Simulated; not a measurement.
# Ca2S2O8, a composed functional: a self-consistent calculation at fixed positions

Program: an electronic-structure code (development build), plane waves with its own PAW datasets. The cell is disordered. It was generated, and needn't be a real material.

## Input

Lengths are in Å, energies in eV and positions fractional. Keys for the starting density, mixing and convergence are left out.

```yaml
crystal:
  lattice:
    - [4.983491, 0.339157, 0.142951]
    - [-1.141471, 5.639705, 1.088322]
    - [-0.239663, 0.499186, 6.16452]
  atoms:
    - { symbol: Ca, position: [0.029747, 0.127001, 0.222622] }
    - { symbol: Ca, position: [0.297189, 0.683763, 0.773741] }
    - { symbol: S, position: [0.52084, 0.084732, 0.966655] }
    - { symbol: S, position: [0.920474, 0.485307, 0.468654] }
    - { symbol: O, position: [0.676516, 0.472349, 0.167115] }
    - { symbol: O, position: [0.824927, 0.768204, 0.945619] }
    - { symbol: O, position: [0.534062, 0.151902, 0.40131] }
    - { symbol: O, position: [0.469962, 0.437279, 0.491313] }
    - { symbol: O, position: [0.600441, 0.747819, 0.278348] }
    - { symbol: O, position: [0.74741, 0.452305, 0.861566] }
    - { symbol: O, position: [0.809987, 0.785624, 0.593518] }
    - { symbol: O, position: [0.91613, 0.140685, 0.78166] }
kpoints:
  mp_grid: { grid: [4, 3, 3], shift: [0.5, 0.5, 0.0] }
magnetization:
  spin_polarized: false
scf:
  occupations: { method: gaussian, width: 0.196 }
  lower_state_search: "off"
hamiltonian:
  pseudopotentials: { kind: paw }
  xc: { exchange: r2scan, correlation: pbe }
basis:
  ecutwfc: 500
```

## Result

- Free energy: -9974.6965 eV per cell, -831.2247 eV per atom (its zero depends on the PAW datasets)
- Energy extrapolated to zero smearing: -9974.6074 eV per cell
- Valence electrons: 80
- k-points at the start of the run: 18
- Spin: not polarised

Electrons near each atom are the smooth valence density's integral over a sphere (radii in Å: Ca 1.40, S 1.32, O 0.95). The spheres may overlap, only waves up to 11 Å⁻¹ are summed, and the values aren't ionic charges.

| Atom | Electrons |
|---|---|
| Ca 1 | 8.23 |
| Ca 2 | 8.20 |
| S 3 | 4.97 |
| S 4 | 4.88 |
| O 5 | 5.28 |
| O 6 | 5.30 |
| O 7 | 5.31 |
| O 8 | 5.29 |
| O 9 | 5.28 |
| O 10 | 5.33 |
| O 11 | 5.33 |
| O 12 | 5.31 |

Long-wave Fourier components of the smooth valence density, as the integral over the cell of the density times exp(-iG·r), in electrons:

| h k l | d, Å | Re | Im |
|---|---|---|---|
| 0 0 1 | 5.956 | -0.50 | 1.04 |
| 0 1 0 | 5.592 | -5.29 | 1.67 |
| 1 0 0 | 4.956 | -3.65 | 20.0 |
| 0 1 1 | 4.776 | -4.28 | -1.74 |
| 1 -1 0 | 3.968 | 8.47 | -2.07 |
| 1 0 1 | 3.868 | 6.48 | 8.75 |
| 1 0 -1 | 3.755 | 2.12 | -1.83 |
| 0 1 -1 | 3.616 | 11.2 | 4.19 |
| 1 -1 -1 | 3.594 | 0.85 | 6.76 |
| 1 1 0 | 3.495 | 4.68 | -5.61 |
| 1 1 1 | 3.303 | -5.43 | -2.10 |
| 1 -1 1 | 3.072 | -4.28 | -8.35 |
| 0 1 2 | 2.987 | -0.84 | -0.67 |
| 0 0 2 | 2.978 | -6.33 | 8.71 |

This state isn't known to be the ground state.
